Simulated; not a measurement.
# Cd3Pr3AgBr, a composed functional: a self-consistent calculation at fixed positions

Program: an electronic-structure code (development build), plane waves with its own PAW datasets. The cell is a stack of two films. It was generated, and needn't be a real material.

## Input

Lengths are in Å, energies in eV and positions fractional. Keys for the starting density, mixing and convergence are left out.

```yaml
crystal:
  lattice:
    - [3.721953, 0.018604, -0.004525]
    - [-0.018604, -3.754679, -0.013087]
    - [-0.019118, 0.055287, 15.782536]
  atoms:
    - { symbol: Cd, position: [0.267527, 0.061335, 0.186685] }
    - { symbol: Cd, position: [0.283815, 0.067244, 0.444552] }
    - { symbol: Cd, position: [0.238349, 0.079628, 0.67622] }
    - { symbol: Pr, position: [0.818207, 0.545753, 0.070897] }
    - { symbol: Pr, position: [0.769133, 0.654938, 0.307112] }
    - { symbol: Pr, position: [0.736051, 0.596429, 0.563159] }
    - { symbol: Ag, position: [0.523735, 0.366717, 0.812968] }
    - { symbol: Br, position: [0.039485, 0.895903, 0.935839] }
kpoints:
  mp_grid: { grid: [5, 5, 2], shift: [0.5, 0.5, 0.5] }
magnetization:
  spin_polarized: false
scf:
  occupations: { method: gaussian, width: 0.0174 }
  lower_state_search: "off"
hamiltonian:
  pseudopotentials: { kind: paw }
  xc: { exchange: { slater: 0.62, rpw86: 0.38 }, correlation: pbe }
basis:
  ecutwfc: 420
```

## Result

- Free energy: -55075.4141 eV per cell, -6884.4268 eV per atom (its zero depends on the PAW datasets)
- Energy extrapolated to zero smearing: -55075.4064 eV per cell
- Valence electrons: 125
- k-points at the start of the run: 25
- Spin: not polarised

Electrons near each atom are the smooth valence density's integral over a sphere (radii in Å: Cd 1.40, Pr 1.40, Ag 1.40, Br 1.40). The spheres may overlap, only waves up to 11 Å⁻¹ are summed, and the values aren't ionic charges.

| Atom | Electrons |
|---|---|
| Cd 1 | 18.90 |
| Cd 2 | 18.82 |
| Cd 3 | 18.79 |
| Pr 4 | 10.46 |
| Pr 5 | 10.39 |
| Pr 6 | 10.41 |
| Ag 7 | 17.86 |
| Br 8 | 6.07 |

Long-wave Fourier components of the smooth valence density, as its integral over the cell times exp(-iG·r), in electrons:

| h k l | d, Å | Re | Im |
|---|---|---|---|
| 0 0 1 | 15.782 | -10.9 | 0.36 |
| 0 0 2 | 7.891 | -11.8 | -8.65 |
| 0 0 3 | 5.261 | -14.2 | -8.96 |
| 0 0 4 | 3.946 | -2.97 | 12.7 |
| 0 1 0 | 3.755 | 18.1 | -15.5 |
| 1 0 0 | 3.722 | -11.0 | -23.3 |
| 0 1 -1 | 3.658 | -26.5 | 10.1 |
| 0 1 1 | 3.647 | -0.95 | -8.02 |
| 1 0 -1 | 3.624 | 3.25 | 21.8 |
| 1 0 1 | 3.620 | 2.32 | 1.36 |
| 0 1 -2 | 3.400 | -4.00 | 21.3 |
| 0 1 2 | 3.381 | -2.82 | 2.21 |
| 1 0 -2 | 3.369 | 19.3 | 19.2 |
| 1 0 2 | 3.363 | 2.02 | -0.85 |

This state isn't known to be the ground state.
